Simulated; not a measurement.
# Pt2Si2Yb, PBE with spin-orbit coupling: a self-consistent calculation at fixed positions

Program: an electronic-structure code (development build), plane waves with its own PAW datasets. The cell is a known structure type with other elements put in, at an estimated volume. It was generated, and needn't be a real material.

## Input

Lengths are in Å, energies in eV and positions fractional. Keys for the starting density, mixing and convergence are left out.

```yaml
crystal:
  lattice:
    - [0.0, 4.15417991, 0.0]
    - [4.15417991, 0.0, 0.0]
    - [2.07709046, 2.07709046, -4.97104899]
  atoms:
    - { symbol: Pt, position: [0.75, 0.25, 0.5] }
    - { symbol: Pt, position: [0.25, 0.75, 0.5] }
    - { symbol: Si, position: [0.37, 0.37, 0.26] }
    - { symbol: Si, position: [0.63, 0.63, 0.74] }
    - { symbol: Yb, position: [0.0, 0.0, 0.0], spin: 1, spin_axis: [0.35973, 0.35973, -0.86093] }
kpoints:
  mp_grid: { grid: [5, 5, 4], shift: [0.5, 0.5, 0.0] }
magnetization:
  noncollinear: true
  spin_orbit: true
scf:
  occupations: { method: fermi_dirac, width: 0.1049 }
hamiltonian:
  pseudopotentials: { kind: paw_fr }
  xc: pbe
basis:
  ecutwfc: 420
```

## Result

- Free energy: -40202.3551 eV per cell, -8040.4710 eV per atom (its zero depends on the PAW datasets)
- Energy extrapolated to zero smearing: -40202.2446 eV per cell
- Valence electrons: 68
- k-points at the start of the run: 33
- Spin: spinor wavefunctions, with every site's spin moment under 0.01 μB

Electrons near each atom are the smooth valence density's integral over a sphere (radii in Å: Pt 1.40, Si 1.40, Yb 1.40). The spheres may overlap, only waves up to 11 Å⁻¹ are summed, and the values aren't ionic charges.

| Atom | Electrons |
|---|---|
| Pt 1 | 17.33 |
| Pt 2 | 17.33 |
| Si 3 | 3.91 |
| Si 4 | 3.91 |
| Yb 5 | 21.98 |

Long-wave Fourier components of the smooth valence density, as its integral over the cell times exp(-iG·r), in electrons:

| h k l | d, Å | Re | Im |
|---|---|---|---|
| 0 0 1 | 4.971 | -9.51 | 0.00 |
| 0 1 1 | 3.833 | 16.0 | 0.00 |
| 1 0 1 | 3.833 | 16.0 | 0.00 |
| 0 1 0 | 3.833 | 16.0 | 0.00 |
| 1 0 0 | 3.833 | 16.0 | 0.00 |
| 1 -1 0 | 2.937 | -3.13 | 0.00 |
| 1 1 1 | 2.937 | -3.14 | 0.00 |
| 0 1 2 | 2.591 | 15.8 | 0.00 |
| 1 0 2 | 2.591 | 15.8 | 0.00 |
| 0 1 -1 | 2.591 | 15.8 | 0.00 |
| 1 0 -1 | 2.591 | 15.8 | 0.00 |
| 1 1 2 | 2.529 | 32.5 | 0.00 |
| 1 -1 1 | 2.529 | 32.6 | 0.00 |
| 1 -1 -1 | 2.529 | 32.6 | 0.00 |

This state isn't known to be the ground state.
